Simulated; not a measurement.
# DyB2Rh3, r2SCAN +U: a self-consistent calculation at fixed positions

Program: an electronic-structure code (development build), plane waves with its own PAW datasets. The cell is a known structure type with other elements put in, then strained and with its atoms displaced. It was generated, and needn't be a real material.

## Input

Lengths are in Å, energies in eV and positions fractional. Keys for the starting density, mixing and convergence are left out.

```yaml
crystal:
  lattice:
    - [5.277885, -0.002056, -0.014047]
    - [-2.640723, 4.595441, -0.003012]
    - [-0.008415, -0.006941, 3.169177]
  atoms:
    - { symbol: Dy, position: [0.011374, 0.025394, 0.039316] }
    - { symbol: B, position: [0.355869, 0.677885, 0.003884] }
    - { symbol: B, position: [0.728716, 0.359098, 0.988024] }
    - { symbol: Rh, position: [0.507883, 0.986291, 0.492209] }
    - { symbol: Rh, position: [0.489749, 0.480347, 0.484178] }
    - { symbol: Rh, position: [0.005001, 0.519293, 0.619418] }
kpoints:
  mp_grid: { grid: [4, 4, 6], shift: [0.5, 0.5, 0.5] }
magnetization:
  spin_polarized: false
scf:
  occupations: { method: fermi_dirac, width: 0.0254 }
hamiltonian:
  pseudopotentials: { kind: paw }
  xc: r2scan
  hubbard:
    projectors: all-electron-ortho-atomic
    sites:
      - { species: Dy, l: f, u_eff: 3.99 }
      - { species: Rh, l: d, u_eff: 2.71 }
basis:
  ecutwfc: 500
```

## Result

- Free energy: -30168.2214 eV per cell, -5028.0369 eV per atom (its zero depends on the PAW datasets)
- Energy extrapolated to zero smearing: -30168.2144 eV per cell
- Valence electrons: 77
- k-points at the start of the run: 48
- Spin: not polarised

Electrons near each atom are the smooth valence density's integral over a sphere (radii in Å: Dy 1.40, B 1.15, Rh 1.40). The spheres may overlap, only waves up to 11 Å⁻¹ are summed, and the values aren't ionic charges.

| Atom | Electrons |
|---|---|
| Dy 1 | 17.98 |
| B 2 | 3.15 |
| B 3 | 3.47 |
| Rh 4 | 16.79 |
| Rh 5 | 16.74 |
| Rh 6 | 17.16 |

Eigenvalues of the Hubbard occupation matrices (for one spin):

- Dy 1 4f: 0.01 0.01 0.80 0.99 1.00 1.00 1.00
- Rh 4 4d: 0.77 0.80 0.81 0.89 0.91
- Rh 5 4d: 0.78 0.79 0.81 0.89 0.91
- Rh 6 4d: 0.78 0.79 0.80 0.88 0.90

Long-wave Fourier components of the smooth valence density, as its integral over the cell times exp(-iG·r), in electrons:

| h k l | d, Å | Re | Im |
|---|---|---|---|
| 0 1 0 | 4.594 | -0.21 | -1.11 |
| 1 -1 0 | 4.578 | -0.15 | 1.60 |
| 1 0 0 | 4.575 | 0.48 | -1.34 |
| 0 0 1 | 3.169 | -15.0 | 2.92 |
| 1 -2 0 | 2.650 | 3.73 | 8.63 |
| 1 1 0 | 2.648 | 3.35 | -0.61 |
| 2 -1 0 | 2.639 | 3.54 | -3.08 |
| 0 1 -1 | 2.614 | 17.7 | 6.72 |
| 1 0 -1 | 2.614 | 22.4 | -5.42 |
| 1 -1 -1 | 2.609 | 15.7 | 10.8 |
| 0 1 1 | 2.603 | 15.3 | -10.9 |
| 1 -1 1 | 2.603 | 17.5 | -8.75 |
| 1 0 1 | 2.597 | 21.9 | 4.92 |
| 0 2 0 | 2.297 | 32.8 | -1.51 |

A later search on this cell and these settings reached a state 1.3 meV per atom lower, so the state above isn't the ground state.
